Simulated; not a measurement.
# Be2Li2C2, r2SCAN: a self-consistent calculation at fixed positions

Program: an electronic-structure code (development build), plane waves with its own PAW datasets. The cell is a known structure type with other elements put in, at an estimated volume. It was generated, and needn't be a real material.

## Input

Lengths are in Å, energies in eV and positions fractional. Keys for the starting density, mixing and convergence are left out.

```yaml
crystal:
  lattice:
    - [3.233051, 0.0, 0.0]
    - [0.0, 3.233051, 0.0]
    - [0.0, 0.0, 5.391696]
  atoms:
    - { symbol: Be, position: [0.0, 0.0, 0.0] }
    - { symbol: Be, position: [0.5, 0.5, 0.0] }
    - { symbol: Li, position: [0.5, 0.0, 0.659] }
    - { symbol: Li, position: [0.0, 0.5, 0.341] }
    - { symbol: C, position: [0.5, 0.0, 0.219] }
    - { symbol: C, position: [0.0, 0.5, 0.781] }
kpoints:
  mp_grid: { grid: [6, 6, 4], shift: [0.5, 0.5, 0.5] }
magnetization:
  spin_polarized: false
scf:
  occupations: { method: fermi_dirac }
  lower_state_search: "off"
hamiltonian:
  pseudopotentials: { kind: paw }
  xc: r2scan
basis:
  ecutwfc: 500
```

## Result

- Free energy: -1098.3799 eV per cell, -183.0633 eV per atom (its zero depends on the PAW datasets)
- Energy extrapolated to zero smearing: -1098.3478 eV per cell
- Valence electrons: 18
- k-points at the start of the run: 12
- Spin: not polarised

Electrons near each atom are the smooth valence density's integral over a sphere (radii in Å: Be 1.31, Li 1.40, C 1.06). The spheres may overlap, only waves up to 11 Å⁻¹ are summed, and the values aren't ionic charges.

| Atom | Electrons |
|---|---|
| Be 1 | 2.49 |
| Be 2 | 2.49 |
| Li 3 | 3.00 |
| Li 4 | 3.00 |
| C 5 | 3.58 |
| C 6 | 3.58 |

Long-wave Fourier components of the smooth valence density, as its integral over the cell times exp(-iG·r), in electrons:

| h k l | d, Å | Re | Im |
|---|---|---|---|
| 0 0 1 | 5.392 | 1.35 | 0.00 |
| 0 1 1 | 2.773 | 0.00 | -1.24 |
| 0 1 -1 | 2.773 | 0.00 | 1.24 |
| 1 0 1 | 2.773 | 0.00 | 1.24 |
| 1 0 -1 | 2.773 | 0.00 | -1.24 |
| 0 0 2 | 2.696 | -4.48 | 0.00 |
| 1 1 0 | 2.286 | -5.91 | 0.00 |
| 1 -1 0 | 2.286 | -5.91 | 0.00 |
| 1 1 1 | 2.105 | 1.40 | 0.00 |
| 1 1 -1 | 2.105 | 1.40 | 0.00 |
| 1 -1 1 | 2.105 | 1.40 | 0.00 |
| 1 -1 -1 | 2.105 | 1.40 | 0.00 |
| 0 1 2 | 2.071 | 0.00 | -3.69 |
| 0 1 -2 | 2.071 | 0.00 | 3.69 |

This state isn't known to be the ground state.
